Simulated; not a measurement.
# PbPd2, a composed functional: a self-consistent calculation at fixed positions

Program: an electronic-structure code (development build), plane waves with its own PAW datasets. The cell is a crystal's, with a point defect. It was generated, and needn't be a real material.

## Input

Lengths are in Å, energies in eV and positions fractional. Keys for the starting density, mixing and convergence are left out.

```yaml
crystal:
  lattice:
    - [0.104969, 3.328644, 3.401993]
    - [3.479432, -0.042564, 3.549526]
    - [3.33967, 3.336415, 0.097197]
  atoms:
    - { symbol: Pb, position: [0.892891, 0.96584, 0.049167] }
    - { symbol: Pd, position: [0.234299, 0.265821, 0.207958] }
    - { symbol: Pd, position: [0.701013, 0.775576, 0.782212] }
kpoints:
  mp_grid: { grid: [5, 5, 5], shift: [0.5, 0.0, 0.0] }
magnetization:
  spin_polarized: false
scf:
  occupations: { method: gaussian, width: 0.1022 }
  lower_state_search: "off"
hamiltonian:
  pseudopotentials: { kind: paw }
  xc: { exchange: r2scan, correlation: pbesol }
basis:
  ecutwfc: 500
```

## Result

- Free energy: -25922.5811 eV per cell, -8640.8604 eV per atom (its zero depends on the PAW datasets)
- Energy extrapolated to zero smearing: -25922.5757 eV per cell
- Valence electrons: 50
- k-points at the start of the run: 63
- Spin: not polarised

Electrons near each atom are the smooth valence density's integral over a sphere (radii in Å: Pb 1.40, Pd 1.40). The spheres may overlap, only waves up to 11 Å⁻¹ are summed, and the values aren't ionic charges.

| Atom | Electrons |
|---|---|
| Pb 1 | 12.08 |
| Pd 2 | 17.16 |
| Pd 3 | 17.15 |

Long-wave Fourier components of the smooth valence density, as the integral over the cell of the density times exp(-iG·r), in electrons:

| h k l | d, Å | Re | Im |
|---|---|---|---|
| 0 1 0 | 4.026 | 10.2 | 1.91 |
| 1 1 1 | 3.959 | 3.46 | 4.67 |
| 0 0 1 | 3.812 | 15.1 | -2.59 |
| 1 0 0 | 3.801 | 4.31 | 5.10 |
| 1 1 0 | 3.420 | -20.2 | 4.77 |
| 1 0 1 | 3.353 | -16.7 | -2.84 |
| 0 1 1 | 3.350 | -16.0 | 1.64 |
| 1 2 1 | 2.484 | 23.5 | 3.73 |
| 0 1 -1 | 2.412 | 23.4 | -0.11 |
| 1 -1 0 | 2.382 | 22.7 | 8.56 |
| 2 1 1 | 2.377 | 19.6 | 11.0 |
| 1 1 2 | 2.359 | 22.4 | 3.78 |
| 1 0 -1 | 2.312 | 19.9 | 7.42 |
| 1 2 0 | 2.107 | 2.75 | 4.19 |

This state isn't known to be the ground state.
